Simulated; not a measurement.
# Nb3Al12, a composed functional: a self-consistent calculation at fixed positions

Program: an electronic-structure code (development build), plane waves with its own PAW datasets. The cell is a known structure type with other elements put in, at an estimated volume. It was generated, and needn't be a real material.

## Input

Lengths are in Å, energies in eV and positions fractional. Keys for the starting density, mixing and convergence are left out.

```yaml
crystal:
  lattice:
    - [5.31169685, 0.0, 0.0]
    - [2.65584893, -8.96697764, 0.0]
    - [0.94629873, 0.0, -5.17783888]
  atoms:
    - { symbol: Nb, position: [0.28855, 0.2735, 0.1911] }
    - { symbol: Nb, position: [0.56205, 0.7265, 0.1911] }
    - { symbol: Al, position: [0.2655, 0.0, 0.0048] }
    - { symbol: Nb, position: [0.7728, 0.0, 0.8505] }
    - { symbol: Al, position: [0.6177, 0.0, 0.3647] }
    - { symbol: Al, position: [0.8149, 0.2366, 0.0771] }
    - { symbol: Al, position: [0.0515, 0.7634, 0.0771] }
    - { symbol: Al, position: [0.4526, 0.2454, 0.6757] }
    - { symbol: Al, position: [0.698, 0.7546, 0.6757] }
    - { symbol: Al, position: [0.0236, 0.153, 0.5442] }
    - { symbol: Al, position: [0.1766, 0.847, 0.5442] }
    - { symbol: Al, position: [0.8379, 0.4672, 0.4379] }
    - { symbol: Al, position: [0.3051, 0.5328, 0.4379] }
    - { symbol: Al, position: [0.9929, 0.4924, 0.924] }
    - { symbol: Al, position: [0.4853, 0.5076, 0.924] }
kpoints:
  mp_grid: { grid: [4, 2, 4], shift: [0.0, 0.5, 0.5] }
magnetization:
  spin_polarized: false
scf:
  occupations: { method: fermi_dirac }
  lower_state_search: "off"
hamiltonian:
  pseudopotentials: { kind: paw }
  xc: { exchange: b88, correlation: lda }
basis:
  ecutwfc: 420
```

## Result

- Free energy: -20475.3207 eV per cell, -1365.0214 eV per atom (its zero depends on the PAW datasets)
- Energy extrapolated to zero smearing: -20475.1932 eV per cell
- Valence electrons: 75
- k-points at the start of the run: 16
- Spin: not polarised

Electrons near each atom are the smooth valence density's integral over a sphere (radii in Å: Nb 1.40, Al 1.40). The spheres may overlap, only waves up to 11 Å⁻¹ are summed, and the values aren't ionic charges.

| Atom | Electrons |
|---|---|
| Nb 1 | 11.63 |
| Nb 2 | 11.63 |
| Al 3 | 2.24 |
| Nb 4 | 11.76 |
| Al 5 | 2.25 |
| Al 6 | 2.30 |
| Al 7 | 2.30 |
| Al 8 | 2.25 |
| Al 9 | 2.25 |
| Al 10 | 2.36 |
| Al 11 | 2.36 |
| Al 12 | 2.23 |
| Al 13 | 2.23 |
| Al 14 | 2.30 |
| Al 15 | 2.30 |

Long-wave Fourier components of the smooth valence density, as its integral over the cell times exp(-iG·r), in electrons:

| h k l | d, Å | Re | Im |
|---|---|---|---|
| 0 1 0 | 8.967 | 7.04 | 0.00 |
| 0 0 1 | 5.178 | 12.2 | -9.59 |
| 1 0 0 | 5.017 | -8.95 | 3.66 |
| 1 1 0 | 5.017 | -8.95 | 3.67 |
| 0 1 1 | 4.484 | 3.74 | 9.54 |
| 0 1 -1 | 4.484 | 3.74 | -9.54 |
| 0 2 0 | 4.484 | -7.03 | 0.00 |
| 1 0 1 | 3.961 | -13.8 | 12.8 |
| 1 1 1 | 3.961 | -13.8 | 12.8 |
| 1 2 0 | 3.934 | 13.4 | 14.2 |
| 1 -1 0 | 3.934 | 13.4 | 14.2 |
| 0 2 1 | 3.389 | -0.56 | 19.0 |
| 0 2 -1 | 3.389 | -0.56 | -19.0 |
| 1 2 1 | 3.359 | 4.18 | -2.64 |

This state isn't known to be the ground state.
